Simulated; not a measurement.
# YS2Cs, a composed functional: a self-consistent calculation at fixed positions

Program: an electronic-structure code (development build), plane waves with its own PAW datasets. The cell is a known structure type with other elements put in, then strained and with its atoms displaced. It was generated, and needn't be a real material.

## Input

Lengths are in Å, energies in eV and positions fractional. Keys for the starting density, mixing and convergence are left out.

```yaml
crystal:
  lattice:
    - [2.067787, 3.5683, 0.032533]
    - [-2.197687, 3.643298, 0.121341]
    - [-0.123562, -2.236946, 7.859347]
  atoms:
    - { symbol: "Y", position: [0.501245, 0.485296, 0.49482] }
    - { symbol: S, position: [0.242968, 0.255503, 0.687426] }
    - { symbol: S, position: [0.763502, 0.754111, 0.30437] }
    - { symbol: Cs, position: [0.002322, 0.041, 0.006078] }
kpoints:
  mp_grid: { grid: [5, 5, 3], shift: [0.0, 0.5, 0.5] }
magnetization:
  spin_polarized: false
scf:
  occupations: { method: fermi_dirac }
  lower_state_search: "off"
hamiltonian:
  pseudopotentials: { kind: paw }
  xc: { exchange: r2scan, correlation: pbe }
basis:
  ecutwfc: 500
```

## Result

- Free energy: -11365.0387 eV per cell, -2841.2597 eV per atom (its zero depends on the PAW datasets)
- Energy extrapolated to zero smearing: -11365.0387 eV per cell
- Valence electrons: 32
- k-points at the start of the run: 38
- Spin: not polarised

Electrons near each atom are the smooth valence density's integral over a sphere (radii in Å: Y 1.40, S 1.32, Cs 1.40). The spheres may overlap, only waves up to 11 Å⁻¹ are summed, and the values aren't ionic charges.

| Atom | Electrons |
|---|---|
| Y 1 | 8.66 |
| S 2 | 5.39 |
| S 3 | 5.40 |
| Cs 4 | 6.72 |

Long-wave Fourier components of the smooth valence density, as its integral over the cell times exp(-iG·r), in electrons:

| h k l | d, Å | Re | Im |
|---|---|---|---|
| 0 0 1 | 7.900 | -6.01 | -0.68 |
| 0 0 2 | 3.950 | 5.41 | -0.22 |
| 0 1 0 | 3.711 | -2.22 | -1.67 |
| 1 0 0 | 3.565 | -1.60 | -0.02 |
| 1 1 -1 | 3.539 | -0.01 | -1.42 |
| 0 1 -1 | 3.496 | 3.49 | -0.12 |
| 1 1 0 | 3.486 | 2.93 | -0.18 |
| 1 0 -1 | 3.470 | 3.39 | 0.15 |
| 0 1 1 | 3.237 | 14.7 | -0.33 |
| 1 0 1 | 3.066 | 13.5 | 0.00 |
| 1 1 -2 | 3.023 | 12.4 | -0.94 |
| 1 1 1 | 2.927 | -0.19 | -1.52 |
| 1 0 -2 | 2.893 | 0.90 | 0.30 |
| 0 1 -2 | 2.850 | 1.02 | -0.91 |

This state isn't known to be the ground state.
